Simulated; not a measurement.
# Ce, a composed functional: a self-consistent calculation at fixed positions

Program: an electronic-structure code (development build), plane waves with its own PAW datasets. The cell is a known structure type with other elements put in, then strained and with its atoms displaced. It was generated, and needn't be a real material.

## Input

Lengths are in Å, energies in eV and positions fractional. Keys for the starting density, mixing and convergence are left out.

```yaml
crystal:
  lattice:
    - [0.025613, 2.686854, 2.688625]
    - [2.68341, 0.011442, 2.702795]
    - [2.667533, 2.685148, 0.027319]
  atoms:
    - { symbol: Ce, position: [0.95376, 0.03507, 0.030654] }
kpoints:
  mp_grid: { grid: [6, 6, 6], shift: [0.5, 0.5, 0.0] }
magnetization:
  spin_polarized: false
scf:
  occupations: { method: cold, width: 0.0612 }
  lower_state_search: "off"
hamiltonian:
  pseudopotentials: { kind: paw }
  xc: { exchange: slater, correlation: pbe }
basis:
  ecutwfc: 420
```

## Result

- Free energy: -6330.8508 eV per cell, -6330.8508 eV per atom (its zero depends on the PAW datasets)
- Energy extrapolated to zero smearing: -6330.8490 eV per cell
- Valence electrons: 12
- k-points at the start of the run: 108
- Spin: not polarised

Electrons near each atom are the smooth valence density's integral over a sphere (radii in Å: Ce 1.40). The spheres may overlap, only waves up to 11 Å⁻¹ are summed, and the values aren't ionic charges.

| Atom | Electrons |
|---|---|
| Ce 1 | 9.25 |

Long-wave Fourier components of the smooth valence density, as its integral over the cell times exp(-iG·r), in electrons:

| h k l | d, Å | Re | Im |
|---|---|---|---|
| 1 1 1 | 3.114 | 4.72 | -0.58 |
| 0 1 0 | 3.096 | 4.59 | -1.03 |
| 1 0 0 | 3.074 | 4.46 | 1.33 |
| 0 0 1 | 3.071 | 4.56 | -0.89 |
| 1 1 0 | 2.682 | 3.66 | 0.26 |
| 1 0 1 | 2.680 | 3.64 | 0.36 |
| 0 1 1 | 2.662 | 3.30 | -1.45 |
| 1 2 1 | 1.904 | 1.18 | -0.42 |
| 2 1 1 | 1.900 | 1.22 | 0.21 |
| 1 1 2 | 1.892 | 1.15 | -0.38 |
| 0 1 -1 | 1.891 | 1.20 | -0.03 |
| 1 -1 0 | 1.885 | 1.03 | 0.58 |
| 1 0 -1 | 1.875 | 1.01 | 0.53 |
| 2 2 1 | 1.626 | 0.23 | -0.01 |

This state isn't known to be the ground state.
